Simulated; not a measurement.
# O3Se2Cu2La2, a composed functional: a self-consistent calculation at fixed positions

Program: an electronic-structure code (development build), plane waves with its own PAW datasets. The cell is a known structure type with other elements put in, at an estimated volume. It was generated, and needn't be a real material.

## Input

Lengths are in Å, energies in eV and positions fractional. Keys for the starting density, mixing and convergence are left out.

```yaml
crystal:
  lattice:
    - [0.0, 4.09044243, 0.0]
    - [4.09050322, 0.0, 0.0]
    - [2.04525111, 2.04522121, -9.25657636]
  atoms:
    - { symbol: O, position: [0.25, 0.75, 0.5] }
    - { symbol: O, position: [0.75, 0.25, 0.5] }
    - { symbol: O, position: [0.5, 0.5, 0.0] }
    - { symbol: Se, position: [0.09533, 0.09533, 0.80934] }
    - { symbol: Se, position: [0.90467, 0.90467, 0.19066] }
    - { symbol: Cu, position: [0.0, 0.5, 0.0] }
    - { symbol: Cu, position: [0.5, 0.0, 0.0] }
    - { symbol: La, position: [0.6837, 0.6837, 0.6326] }
    - { symbol: La, position: [0.3163, 0.3163, 0.3674] }
kpoints:
  mp_grid: { grid: [5, 5, 2], shift: [0.5, 0.5, 0.0] }
magnetization:
  spin_polarized: false
scf:
  occupations: { method: fermi_dirac }
  lower_state_search: "off"
hamiltonian:
  pseudopotentials: { kind: paw }
  xc: { exchange: rpbe, correlation: pbe }
basis:
  ecutwfc: 420
```

## Result

- Free energy: -38446.5935 eV per cell, -4271.8437 eV per atom (its zero depends on the PAW datasets)
- Energy extrapolated to zero smearing: -38446.4703 eV per cell
- Valence electrons: 110
- k-points at the start of the run: 26
- Spin: not polarised

Electrons near each atom are the smooth valence density's integral over a sphere (radii in Å: O 0.95, Se 1.40, Cu 1.40, La 1.40). The spheres may overlap, only waves up to 11 Å⁻¹ are summed, and the values aren't ionic charges.

| Atom | Electrons |
|---|---|
| O 1 | 5.71 |
| O 2 | 5.71 |
| O 3 | 5.59 |
| Se 4 | 15.06 |
| Se 5 | 15.06 |
| Cu 6 | 18.44 |
| Cu 7 | 18.44 |
| La 8 | 8.25 |
| La 9 | 8.25 |

Long-wave Fourier components of the smooth valence density, as its integral over the cell times exp(-iG·r), in electrons:

| h k l | d, Å | Re | Im |
|---|---|---|---|
| 0 0 1 | 9.257 | 28.9 | 0.00 |
| 0 0 2 | 4.628 | 28.6 | 0.00 |
| 0 1 0 | 3.994 | 11.1 | 0.00 |
| 0 1 1 | 3.994 | 11.1 | 0.00 |
| 1 0 0 | 3.994 | 11.1 | 0.00 |
| 1 0 1 | 3.994 | 11.1 | 0.00 |
| 0 1 2 | 3.409 | -0.79 | 0.00 |
| 0 1 -1 | 3.409 | -0.79 | 0.00 |
| 1 0 2 | 3.409 | -0.79 | 0.00 |
| 1 0 -1 | 3.409 | -0.79 | 0.00 |
| 0 0 3 | 3.086 | 11.3 | 0.00 |
| 1 1 1 | 2.892 | -4.24 | 0.00 |
| 1 -1 0 | 2.892 | -4.24 | 0.00 |
| 1 1 0 | 2.761 | -12.3 | 0.00 |

This state isn't known to be the ground state.
